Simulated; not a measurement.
# Ca2In4P4, PBE: a self-consistent calculation at fixed positions

Program: an electronic-structure code (development build), plane waves with its own PAW datasets. The cell is strained, with displaced atoms. It was generated, and needn't be a real material.

## Input

Lengths are in Å, energies in eV and positions fractional. Keys for the starting density, mixing and convergence are left out.

```yaml
crystal:
  lattice:
    - [2.05711, 3.555436, 0.000931]
    - [-2.022691, 3.535564, -0.032205]
    - [0.143419, -0.078148, 17.855941]
  atoms:
    - { symbol: Ca, position: [0.97328, 0.013556, 0.498458] }
    - { symbol: Ca, position: [0.017783, 0.97242, 0.005522] }
    - { symbol: In, position: [0.658673, 0.683369, 0.326998] }
    - { symbol: In, position: [0.365007, 0.333566, 0.839491] }
    - { symbol: In, position: [0.671374, 0.669728, 0.168536] }
    - { symbol: In, position: [0.295572, 0.28506, 0.67762] }
    - { symbol: P, position: [0.315263, 0.342145, 0.397283] }
    - { symbol: P, position: [0.601372, 0.711092, 0.897897] }
    - { symbol: P, position: [0.321006, 0.350734, 0.101791] }
    - { symbol: P, position: [0.660362, 0.662787, 0.602119] }
kpoints:
  mp_grid: { grid: [5, 5, 1], shift: [0.5, 0.0, 0.0] }
magnetization:
  spin_polarized: false
scf:
  occupations: { method: gaussian, width: 0.039 }
  lower_state_search: "off"
hamiltonian:
  pseudopotentials: { kind: paw }
  xc: pbe
basis:
  ecutwfc: 420
```

## Result

- Free energy: -29053.3363 eV per cell, -2905.3336 eV per atom (its zero depends on the PAW datasets)
- Energy extrapolated to zero smearing: -29053.3363 eV per cell
- Valence electrons: 92
- k-points at the start of the run: 13
- Spin: not polarised

Electrons near each atom are the smooth valence density's integral over a sphere (radii in Å: Ca 1.40, In 1.40, P 1.39). The spheres may overlap, only waves up to 11 Å⁻¹ are summed, and the values aren't ionic charges.

| Atom | Electrons |
|---|---|
| Ca 1 | 8.42 |
| Ca 2 | 8.46 |
| In 3 | 11.44 |
| In 4 | 11.55 |
| In 5 | 11.47 |
| In 6 | 11.41 |
| P 7 | 4.49 |
| P 8 | 4.62 |
| P 9 | 4.55 |
| P 10 | 4.47 |

Long-wave Fourier components of the smooth valence density, as the integral over the cell of the density times exp(-iG·r), in electrons:

| h k l | d, Å | Re | Im |
|---|---|---|---|
| 0 0 1 | 17.854 | 1.50 | -0.59 |
| 0 0 2 | 8.927 | -2.39 | 0.53 |
| 0 0 3 | 5.951 | -0.16 | -0.34 |
| 0 0 4 | 4.463 | -12.9 | 0.60 |
| 0 0 5 | 3.571 | -4.74 | -1.44 |
| 1 0 0 | 3.551 | -9.85 | -0.56 |
| 1 1 0 | 3.545 | -11.7 | -1.45 |
| 0 1 0 | 3.521 | -6.10 | 0.63 |
| 1 0 1 | 3.489 | 18.5 | -2.08 |
| 1 1 -1 | 3.483 | 19.9 | 2.98 |
| 1 0 -1 | 3.476 | -23.1 | -1.43 |
| 1 1 1 | 3.471 | -15.9 | 1.32 |
| 0 1 -1 | 3.466 | -23.4 | 0.05 |
| 0 1 1 | 3.442 | 20.4 | 3.29 |

This state isn't known to be the ground state.
